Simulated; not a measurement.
# Cu2Bi4O8, a composed functional: a self-consistent calculation at fixed positions

Program: an electronic-structure code (development build), plane waves with its own PAW datasets. The cell is strained, with displaced atoms. It was generated, and needn't be a real material.

## Input

Lengths are in Å, energies in eV and positions fractional. Keys for the starting density, mixing and convergence are left out.

```yaml
crystal:
  lattice:
    - [0.064786, -0.084644, 5.675946]
    - [4.142895, -4.183239, 2.947018]
    - [4.110244, 4.215374, -2.852464]
  atoms:
    - { symbol: Cu, position: [0.175526, 0.001206, 0.000551] }
    - { symbol: Cu, position: [0.677225, 0.00437, 0.007088] }
    - { symbol: Bi, position: [0.337108, 0.847715, 0.497641] }
    - { symbol: Bi, position: [0.177732, 0.508068, 0.83451] }
    - { symbol: Bi, position: [0.663899, 0.162397, 0.507206] }
    - { symbol: Bi, position: [0.814714, 0.507472, 0.163654] }
    - { symbol: O, position: [0.85854, 0.892708, 0.307114] }
    - { symbol: O, position: [0.760597, 0.699994, 0.90446] }
    - { symbol: O, position: [0.440682, 0.10158, 0.687438] }
    - { symbol: O, position: [0.560282, 0.287613, 0.101336] }
    - { symbol: O, position: [0.257217, 0.103882, 0.303409] }
    - { symbol: O, position: [0.355944, 0.697174, 0.096698] }
    - { symbol: O, position: [0.052501, 0.895992, 0.689584] }
    - { symbol: O, position: [0.9611, 0.295445, 0.897659] }
kpoints:
  mp_grid: { grid: [4, 3, 3], shift: [0.0, 0.5, 0.5] }
magnetization:
  spin_polarized: false
scf:
  occupations: { method: fermi_dirac }
  lower_state_search: "off"
hamiltonian:
  pseudopotentials: { kind: paw }
  xc: { exchange: { b88: 0.18, rpbe: 0.82 }, correlation: lda }
basis:
  ecutwfc: 420
```

## Result

- Free energy: -67993.0290 eV per cell, -4856.6449 eV per atom (its zero depends on the PAW datasets)
- Energy extrapolated to zero smearing: -67992.9747 eV per cell
- Valence electrons: 146
- k-points at the start of the run: 19
- Spin: not polarised

Electrons near each atom are the smooth valence density's integral over a sphere (radii in Å: Cu 1.40, Bi 1.40, O 0.95). The spheres may overlap, only waves up to 11 Å⁻¹ are summed, and the values aren't ionic charges.

| Atom | Electrons |
|---|---|
| Cu 1 | 19.67 |
| Cu 2 | 19.80 |
| Bi 3 | 12.96 |
| Bi 4 | 12.87 |
| Bi 5 | 12.92 |
| Bi 6 | 12.84 |
| O 7 | 5.75 |
| O 8 | 5.74 |
| O 9 | 5.80 |
| O 10 | 5.80 |
| O 11 | 5.79 |
| O 12 | 5.82 |
| O 13 | 5.76 |
| O 14 | 5.73 |

Long-wave Fourier components of the smooth valence density, as its integral over the cell times exp(-iG·r), in electrons:

| h k l | d, Å | Re | Im |
|---|---|---|---|
| 0 0 1 | 5.880 | 33.2 | -0.56 |
| 0 1 0 | 5.832 | 35.3 | 0.08 |
| 1 1 -1 | 4.752 | 3.06 | -0.66 |
| 1 1 0 | 4.726 | 0.01 | 0.43 |
| 1 0 -1 | 4.625 | -1.52 | -0.37 |
| 1 0 0 | 4.622 | -1.54 | -0.13 |
| 0 1 -1 | 4.155 | -0.43 | 1.02 |
| 0 1 1 | 4.126 | 0.50 | -0.57 |
| 1 2 -1 | 3.152 | -19.4 | -7.00 |
| 1 2 0 | 3.138 | 17.2 | 7.70 |
| 1 1 -2 | 3.137 | 16.1 | 8.11 |
| 1 1 1 | 3.114 | -16.5 | -7.32 |
| 1 0 -2 | 3.093 | -20.6 | -9.84 |
| 1 0 1 | 3.090 | 19.6 | 9.89 |

This state isn't known to be the ground state.
